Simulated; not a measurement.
# N7V2P2, PBE: a self-consistent calculation at fixed positions

Program: an electronic-structure code (development build), plane waves with its own PAW datasets. The cell is a crystal's, with a point defect. It was generated, and needn't be a real material.

## Input

Lengths are in Å, energies in eV and positions fractional. Keys for the starting density, mixing and convergence are left out.

```yaml
crystal:
  lattice:
    - [2.570899, 3.781897, 0.127977]
    - [2.702044, -3.870155, 0.010938]
    - [-0.166878, -0.09462, -6.149208]
  atoms:
    - { symbol: "N", position: [0.239139, 0.755674, 0.943698] }
    - { symbol: "N", position: [0.754247, 0.248056, 0.447689] }
    - { symbol: "N", position: [0.740185, 0.240252, 0.051847] }
    - { symbol: "N", position: [0.24248, 0.752826, 0.539902] }
    - { symbol: V, position: [0.992578, 0.990746, 0.003779] }
    - { symbol: V, position: [0.998032, 0.98784, 0.505379] }
    - { symbol: "N", position: [0.699785, 0.768693, 0.753109] }
    - { symbol: "N", position: [0.766731, 0.703172, 0.252424] }
    - { symbol: "N", position: [0.234864, 0.285293, 0.752345] }
    - { symbol: P, position: [0.354006, 0.650289, 0.746062] }
    - { symbol: P, position: [0.655485, 0.35067, 0.242263] }
kpoints:
  mp_grid: { grid: [4, 4, 3], shift: [0.5, 0.5, 0.5] }
magnetization:
  spin_polarized: false
scf:
  occupations: { method: fermi_dirac }
  lower_state_search: "off"
hamiltonian:
  pseudopotentials: { kind: paw }
  xc: pbe
basis:
  ecutwfc: 420
```

## Result

- Free energy: -10017.4363 eV per cell, -910.6760 eV per atom (its zero depends on the PAW datasets)
- Energy extrapolated to zero smearing: -10017.3348 eV per cell
- Valence electrons: 71
- k-points at the start of the run: 24
- Spin: not polarised

Electrons near each atom are the smooth valence density's integral over a sphere (radii in Å: N 1.02, V 1.40, P 1.39). The spheres may overlap, only waves up to 11 Å⁻¹ are summed, and the values aren't ionic charges.

| Atom | Electrons |
|---|---|
| N 1 | 5.13 |
| N 2 | 5.16 |
| N 3 | 5.26 |
| N 4 | 5.20 |
| V 5 | 12.69 |
| V 6 | 12.84 |
| N 7 | 5.21 |
| N 8 | 5.10 |
| N 9 | 5.00 |
| P 10 | 9.45 |
| P 11 | 8.56 |

Long-wave Fourier components of the smooth valence density, as its integral over the cell times exp(-iG·r), in electrons:

| h k l | d, Å | Re | Im |
|---|---|---|---|
| 0 0 1 | 6.140 | 0.05 | 4.56 |
| 0 1 0 | 4.409 | 15.7 | 5.60 |
| 1 0 0 | 4.267 | 16.6 | 4.86 |
| 1 -1 0 | 3.823 | 12.2 | 0.15 |
| 0 1 -1 | 3.628 | 4.99 | -1.33 |
| 1 0 -1 | 3.610 | -12.9 | 1.63 |
| 0 1 1 | 3.537 | -4.37 | 0.37 |
| 1 0 1 | 3.407 | 11.7 | -0.48 |
| 1 -1 -1 | 3.293 | 7.60 | -3.81 |
| 1 -1 1 | 3.200 | -7.00 | 4.00 |
| 0 0 2 | 3.070 | 14.0 | -0.28 |
| 1 1 0 | 2.632 | 20.5 | 1.13 |
| 1 0 -2 | 2.568 | 16.0 | -2.10 |
| 0 1 -2 | 2.552 | 17.8 | -1.00 |

This state isn't known to be the ground state.
